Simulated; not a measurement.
# NbHgRb2Se4, LDA with spin-orbit coupling: a self-consistent calculation at fixed positions

Program: an electronic-structure code (development build), plane waves with its own PAW datasets. The cell is a known structure type with other elements put in, then strained and with its atoms displaced. It was generated, and needn't be a real material.

## Input

Lengths are in Å, energies in eV and positions fractional. Keys for the starting density, mixing and convergence are left out.

```yaml
crystal:
  lattice:
    - [-4.123681, 4.118164, 3.595828]
    - [4.059934, -4.007878, 3.393788]
    - [4.11896, 4.003156, -3.467794]
  atoms:
    - { symbol: Nb, position: [0.507559, 0.49647, 0.981247], spin: 1, spin_axis: [0.6139, 0.59664, -0.51685] }
    - { symbol: Hg, position: [0.028569, 0.021641, 0.041181] }
    - { symbol: Rb, position: [0.493565, 0.996488, 0.498887] }
    - { symbol: Rb, position: [0.987779, 0.482606, 0.506187] }
    - { symbol: Se, position: [0.580406, 0.57982, 0.654845] }
    - { symbol: Se, position: [0.439523, 0.082846, 0.00619] }
    - { symbol: Se, position: [0.9124, 0.905152, 0.347043] }
    - { symbol: Se, position: [0.110054, 0.438253, 0.01937] }
kpoints:
  mp_grid: { grid: [4, 4, 3], shift: [0.0, 0.0, 0.5] }
magnetization:
  noncollinear: true
  spin_orbit: true
scf:
  occupations: { method: methfessel_paxton, width: 0.0148 }
hamiltonian:
  pseudopotentials: { kind: paw_fr }
  xc: lda
basis:
  ecutwfc: 420
```

## Result

- Free energy: -45886.4971 eV per cell, -5735.8121 eV per atom (its zero depends on the PAW datasets)
- Energy extrapolated to zero smearing: -45886.4971 eV per cell
- Valence electrons: 115
- k-points at the start of the run: 48
- Spin: spinor wavefunctions
- Total spin moment of the cell: about (0.2, 0.2, -0.2) μB

Electrons near each atom are the smooth valence density's integral over a sphere (radii in Å: Nb 1.40, Hg 1.40, Rb 1.40, Se 1.40). The spheres may overlap, only waves up to 11 Å⁻¹ are summed, and the values aren't ionic charges. The spin moments are the program's own, under a smooth weight round each atom that overlaps its neighbours', so an atom can show some of a neighbour's spin and they needn't add up to the total.

| Atom | Electrons | Spin moment (x, y, z), μB |
|---|---|---|
| Nb 1 | 11.13 | 0.12, 0.12, -0.10 |
| Hg 2 | 18.63 | 0.01, 0.01, -0.01 |
| Rb 3 | 7.47 | 0.00, 0.00, 0.00 |
| Rb 4 | 7.46 | 0.00, 0.00, 0.00 |
| Se 5 | 14.98 | 0.00, 0.00, 0.00 |
| Se 6 | 14.96 | 0.00, 0.00, 0.00 |
| Se 7 | 15.00 | 0.00, 0.00, 0.00 |
| Se 8 | 14.98 | 0.00, 0.00, 0.00 |

Long-wave Fourier components of the smooth valence density, as its integral over the cell times exp(-iG·r), in electrons:

| h k l | d, Å | Re | Im |
|---|---|---|---|
| 1 -1 0 | 5.763 | 26.8 | -0.70 |
| 0 0 1 | 5.759 | 25.5 | -5.17 |
| 1 0 0 | 5.380 | 3.94 | -2.33 |
| 1 0 -1 | 5.360 | 5.58 | 1.11 |
| 0 1 0 | 5.265 | 5.14 | -0.78 |
| 0 1 -1 | 5.215 | 6.22 | 1.95 |
| 1 -1 -1 | 4.089 | 5.78 | 2.12 |
| 1 -1 1 | 4.059 | 6.59 | -1.69 |
| 1 1 -1 | 3.493 | -15.9 | 1.05 |
| 2 -1 -1 | 3.278 | 9.98 | 35.2 |
| 2 -1 0 | 3.275 | 11.3 | 31.4 |
| 1 0 1 | 3.252 | 2.22 | -41.1 |
| 1 0 -2 | 3.238 | 6.33 | -25.6 |
| 0 1 1 | 3.233 | 4.64 | -37.7 |

This state isn't known to be the ground state.
